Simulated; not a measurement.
# Cr2F6K2, PBE +U: a self-consistent calculation at fixed positions

Program: an electronic-structure code (development build), plane waves with its own PAW datasets. The cell is a known structure type with other elements put in, at an estimated volume. It was generated, and needn't be a real material.

## Input

Lengths are in Å, energies in eV and positions fractional. Keys for the starting density, mixing and convergence are left out.

```yaml
crystal:
  lattice:
    - [0.0, 4.25500788, 4.25500788]
    - [4.25500788, 0.0, 4.25500788]
    - [4.25500788, 4.25500788, 0.0]
  atoms:
    - { symbol: Cr, position: [0.0, 0.0, 0.0], spin: 4.0 }
    - { symbol: Cr, position: [0.5, 0.5, 0.5], spin: 4.0 }
    - { symbol: F, position: [0.75, 0.25, 0.25] }
    - { symbol: F, position: [0.25, 0.75, 0.75] }
    - { symbol: F, position: [0.25, 0.75, 0.25] }
    - { symbol: F, position: [0.75, 0.25, 0.75] }
    - { symbol: F, position: [0.25, 0.25, 0.75] }
    - { symbol: F, position: [0.75, 0.75, 0.25] }
    - { symbol: K, position: [0.25, 0.25, 0.25] }
    - { symbol: K, position: [0.75, 0.75, 0.75] }
kpoints:
  mp_grid: { grid: [4, 4, 4], shift: [0.0, 0.0, 0.0] }
magnetization:
  spin_polarized: true
scf:
  occupations: { method: gaussian, width: 0.0751 }
hamiltonian:
  pseudopotentials: { kind: paw }
  xc: pbe
  hubbard:
    projectors: all-electron-ortho-atomic
    sites: [{ species: Cr, l: d, u_eff: 6.67 }]
basis:
  ecutwfc: 420
```

## Result

- Free energy: -14685.6702 eV per cell, -1468.5670 eV per atom (its zero depends on the PAW datasets)
- Energy extrapolated to zero smearing: -14685.6702 eV per cell
- Valence electrons: 88
- k-points at the start of the run: 36 (the crystal's symmetry wasn't imposed)
- Spin: collinear
- Total spin moment of the cell: about 8.0 μB

Electrons near each atom are the smooth valence density's integral over a sphere (radii in Å: Cr 1.40, F 0.96, K 1.40). The spheres may overlap, only waves up to 11 Å⁻¹ are summed, and the values aren't ionic charges. The spin moments are the program's own, from other spheres that don't overlap.

| Atom | Electrons | Spin moment, μB |
|---|---|---|
| Cr 1 | 13.03 | 3.28 |
| Cr 2 | 13.03 | 3.28 |
| F 3 | 6.72 | 0.02 |
| F 4 | 6.72 | 0.02 |
| F 5 | 6.72 | 0.01 |
| F 6 | 6.72 | 0.01 |
| F 7 | 6.72 | 0.01 |
| F 8 | 6.72 | 0.01 |
| K 9 | 7.80 | 0.00 |
| K 10 | 7.80 | 0.00 |

Long-wave Fourier components of the smooth valence density, as its integral over the cell times exp(-iG·r), in electrons:

| h k l | d, Å | Re | Im |
|---|---|---|---|
| 0 1 1 | 4.255 | 21.7 | 0.00 |
| 1 0 1 | 4.255 | 21.8 | 0.00 |
| 1 1 0 | 4.255 | 21.8 | 0.00 |
| 0 1 -1 | 3.009 | 17.7 | 0.00 |
| 1 0 -1 | 3.009 | 17.7 | 0.00 |
| 1 1 2 | 3.009 | 17.7 | 0.00 |
| 1 2 1 | 3.009 | 17.7 | 0.00 |
| 1 -1 0 | 3.009 | 17.7 | 0.00 |
| 2 1 1 | 3.009 | 17.7 | 0.00 |
| 1 0 2 | 2.566 | -0.12 | 0.00 |
| 1 1 -1 | 2.566 | 0.12 | 0.00 |
| 1 2 0 | 2.566 | 0.12 | 0.00 |
| 1 -1 1 | 2.566 | -0.12 | 0.00 |
| 2 0 1 | 2.566 | -0.12 | 0.00 |

This state isn't known to be the ground state.
